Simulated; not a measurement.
# B2BaIn2, HSE06 with spin-orbit coupling: a self-consistent calculation at fixed positions

Program: an electronic-structure code (development build), plane waves with its own PAW datasets. The cell is a known structure type with other elements put in, at an estimated volume. It was generated, and needn't be a real material.

## Input

Lengths are in Å, energies in eV and positions fractional. Keys for the starting density, mixing and convergence are left out.

```yaml
crystal:
  lattice:
    - [2.419622, 4.190906, 0.0]
    - [-2.419622, 4.190906, 0.0]
    - [0.0, 0.0, 5.235159]
  atoms:
    - { symbol: B, position: [0.3333, 0.3334, 0.1232] }
    - { symbol: B, position: [0.6667, 0.6666, 0.8768] }
    - { symbol: Ba, position: [0.0, 0.0, 0.0] }
    - { symbol: In, position: [0.3333, 0.3334, 0.468] }
    - { symbol: In, position: [0.6667, 0.6666, 0.532] }
kpoints:
  mp_grid: { grid: [3, 3, 2], shift: [0, 0, 0] }
magnetization:
  noncollinear: true
  spin_orbit: true
scf:
  occupations: { method: gaussian, width: 0.0366 }
hamiltonian:
  pseudopotentials: { kind: paw_fr }
  xc: hse06
basis:
  ecutwfc: 420
```

## Result

The hybrid ran on the mesh above. Its free energy and density were then corrected to a 4×4×4 mesh, by adding the change that a PBE run showed between the two meshes.

- Free energy: -17455.4351 eV per cell, -3491.0870 eV per atom (its zero depends on the PAW datasets)
- Valence electrons: 42
- k-points at the start of the run: 8
- Spin: spinor wavefunctions, with every site's spin moment under 0.01 μB

Electrons near each atom are the smooth valence density's integral over a sphere (radii in Å: B 1.15, Ba 1.40, In 1.40). The spheres may overlap, only waves up to 11 Å⁻¹ are summed, and the values aren't ionic charges.

| Atom | Electrons |
|---|---|
| B 1 | 2.77 |
| B 2 | 2.77 |
| Ba 3 | 7.46 |
| In 4 | 11.95 |
| In 5 | 11.95 |

Long-wave Fourier components of the smooth valence density, as its integral over the cell times exp(-iG·r), in electrons:

| h k l | d, Å | Re | Im |
|---|---|---|---|
| 0 0 1 | 5.235 | -10.5 | 0.00 |
| 0 1 0 | 4.191 | -6.15 | 0.00 |
| 1 0 0 | 4.191 | -6.14 | 0.00 |
| 1 1 0 | 4.191 | -6.14 | 0.00 |
| 0 1 1 | 3.272 | 6.10 | 0.00 |
| 0 1 -1 | 3.272 | 15.5 | 0.00 |
| 1 0 1 | 3.272 | 6.09 | 0.00 |
| 1 0 -1 | 3.272 | 15.5 | 0.00 |
| 1 1 1 | 3.272 | 15.5 | 0.00 |
| 1 1 -1 | 3.272 | 6.09 | 0.00 |
| 0 0 2 | 2.618 | 14.6 | 0.00 |
| 1 -1 0 | 2.420 | 15.7 | 0.00 |
| 1 2 0 | 2.420 | 15.7 | 0.00 |
| 2 1 0 | 2.420 | 15.7 | 0.00 |

This state isn't known to be the ground state.
